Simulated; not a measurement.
# WFCl4, revPBE +U with spin-orbit coupling: a self-consistent calculation at fixed positions

Program: an electronic-structure code (development build), plane waves with its own PAW datasets. The cell is a known structure type with other elements put in, then strained and with its atoms displaced. It was generated, and needn't be a real material.

## Input

Lengths are in Å, energies in eV and positions fractional. Keys for the starting density, mixing and convergence are left out.

```yaml
crystal:
  lattice:
    - [-0.000875, -0.007032, 4.044841]
    - [4.240293, -4.293663, 2.028954]
    - [4.27094, 4.323434, -2.030813]
  atoms:
    - { symbol: W, position: [0.02111, 0.997015, 0.004869], spin: 1, spin_axis: [0.66654, 0.67474, -0.31694] }
    - { symbol: F, position: [0.54324, 0.011173, 0.007761] }
    - { symbol: Cl, position: [0.332452, 0.806852, 0.306874] }
    - { symbol: Cl, position: [0.123475, 0.676062, 0.79589] }
    - { symbol: Cl, position: [0.798419, 0.200677, 0.69459] }
    - { symbol: Cl, position: [0.98975, 0.314234, 0.186243] }
kpoints:
  mp_grid: { grid: [5, 3, 3], shift: [0.0, 0.0, 0.0] }
magnetization:
  noncollinear: true
  spin_orbit: true
scf:
  occupations: { method: fermi_dirac }
hamiltonian:
  pseudopotentials: { kind: paw_fr }
  xc: revpbe
  hubbard:
    projectors: all-electron-ortho-atomic
    sites: [{ species: W, l: d, u_eff: 1.49 }]
basis:
  ecutwfc: 420
```

## Result

- Free energy: -15559.2331 eV per cell, -2593.2055 eV per atom (its zero depends on the PAW datasets)
- Energy extrapolated to zero smearing: -15559.2172 eV per cell
- Valence electrons: 49
- k-points at the start of the run: 45
- Spin: spinor wavefunctions
- Total spin moment of the cell: about (0.3, 0.1, 0.0) μB

Electrons near each atom are the smooth valence density's integral over a sphere (radii in Å: W 1.40, F 0.96, Cl 1.28). The spheres may overlap, only waves up to 11 Å⁻¹ are summed, and the values aren't ionic charges. The spin moments are the program's own, under a smooth weight round each atom that overlaps its neighbours', so an atom can show some of a neighbour's spin and they needn't add up to the total.

| Atom | Electrons | Spin moment (x, y, z), μB |
|---|---|---|
| W 1 | 12.81 | 0.18, 0.03, 0.00 |
| F 2 | 6.79 | 0.04, 0.01, 0.00 |
| Cl 3 | 6.33 | -0.03, 0.02, -0.01 |
| Cl 4 | 6.26 | 0.04, -0.01, 0.01 |
| Cl 5 | 6.29 | -0.03, 0.02, -0.01 |
| Cl 6 | 6.34 | 0.05, -0.02, 0.01 |

Eigenvalues of the Hubbard occupation matrices (spin and orbital together):

- W 1 5d: 0.28 0.30 0.30 0.31 0.32 0.37 0.39 0.47 0.48 0.95

Long-wave Fourier components of the smooth valence density, as its integral over the cell times exp(-iG·r), in electrons:

| h k l | d, Å | Re | Im |
|---|---|---|---|
| 0 0 1 | 6.074 | 17.9 | -0.37 |
| 0 1 0 | 6.032 | 16.8 | -0.51 |
| 0 1 -1 | 4.305 | 12.9 | 0.38 |
| 0 1 1 | 4.255 | 13.4 | -1.92 |
| 1 1 -1 | 3.666 | 11.4 | -2.44 |
| 1 0 0 | 3.656 | 9.66 | -2.01 |
| 1 0 -1 | 3.654 | 10.1 | -2.72 |
| 1 1 0 | 3.653 | 10.2 | -2.31 |
| 0 0 2 | 3.037 | 1.67 | -1.56 |
| 0 2 0 | 3.016 | 2.38 | -0.55 |
| 1 1 -2 | 2.794 | -0.29 | 1.75 |
| 1 2 -1 | 2.785 | -7.43 | 5.38 |
| 1 0 1 | 2.785 | 0.52 | 1.55 |
| 1 0 -2 | 2.782 | -7.01 | 4.48 |

This state isn't known to be the ground state.
